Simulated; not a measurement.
# TlKSe2, PBE: a self-consistent calculation at fixed positions

Program: an electronic-structure code (development build), plane waves with its own PAW datasets. The cell is a known structure type with other elements put in, then strained and with its atoms displaced. It was generated, and needn't be a real material.

## Input

Lengths are in Å, energies in eV and positions fractional. Keys for the starting density, mixing and convergence are left out.

```yaml
crystal:
  lattice:
    - [4.194888, -0.03336, 0.028167]
    - [-2.126334, 3.711157, -0.004459]
    - [-2.056372, 1.268173, 7.51287]
  atoms:
    - { symbol: Tl, position: [0.535679, 0.460708, 0.501705] }
    - { symbol: K, position: [0.860233, 0.946802, 0.008798] }
    - { symbol: Se, position: [0.077738, 0.691073, 0.683047] }
    - { symbol: Se, position: [0.764421, 0.231978, 0.323849] }
kpoints:
  mp_grid: { grid: [5, 5, 3], shift: [0.0, 0.5, 0.5] }
magnetization:
  spin_polarized: false
scf:
  occupations: { method: fermi_dirac, width: 0.0185 }
  lower_state_search: "off"
hamiltonian:
  pseudopotentials: { kind: paw }
  xc: pbe
basis:
  ecutwfc: 420
```

## Result

- Free energy: -23920.7543 eV per cell, -5980.1886 eV per atom (its zero depends on the PAW datasets)
- Energy extrapolated to zero smearing: -23920.7543 eV per cell
- Valence electrons: 54
- k-points at the start of the run: 38
- Spin: not polarised

Electrons near each atom are the smooth valence density's integral over a sphere (radii in Å: Tl 1.40, K 1.40, Se 1.40). The spheres may overlap, only waves up to 11 Å⁻¹ are summed, and the values aren't ionic charges.

| Atom | Electrons |
|---|---|
| Tl 1 | 11.49 |
| K 2 | 7.82 |
| Se 3 | 15.26 |
| Se 4 | 15.07 |

Long-wave Fourier components of the smooth valence density, as its integral over the cell times exp(-iG·r), in electrons:

| h k l | d, Å | Re | Im |
|---|---|---|---|
| 0 0 1 | 7.523 | -16.4 | -0.02 |
| 0 0 2 | 3.762 | -1.45 | -0.19 |
| 0 1 0 | 3.642 | -5.49 | -0.82 |
| 1 -1 -1 | 3.620 | -2.86 | 6.72 |
| 1 0 0 | 3.585 | 7.71 | 12.7 |
| 0 1 1 | 3.516 | -6.46 | -0.99 |
| 1 -1 0 | 3.502 | -8.84 | -6.06 |
| 1 0 -1 | 3.435 | -9.41 | -8.76 |
| 0 1 -1 | 3.083 | 32.0 | 9.25 |
| 1 0 1 | 3.069 | 20.6 | 7.53 |
| 1 -1 -2 | 3.065 | 29.6 | 6.01 |
| 0 1 2 | 2.866 | 16.0 | 3.16 |
| 1 -1 1 | 2.862 | 14.6 | 9.13 |
| 1 0 -2 | 2.806 | 1.55 | 8.36 |

This state isn't known to be the ground state.
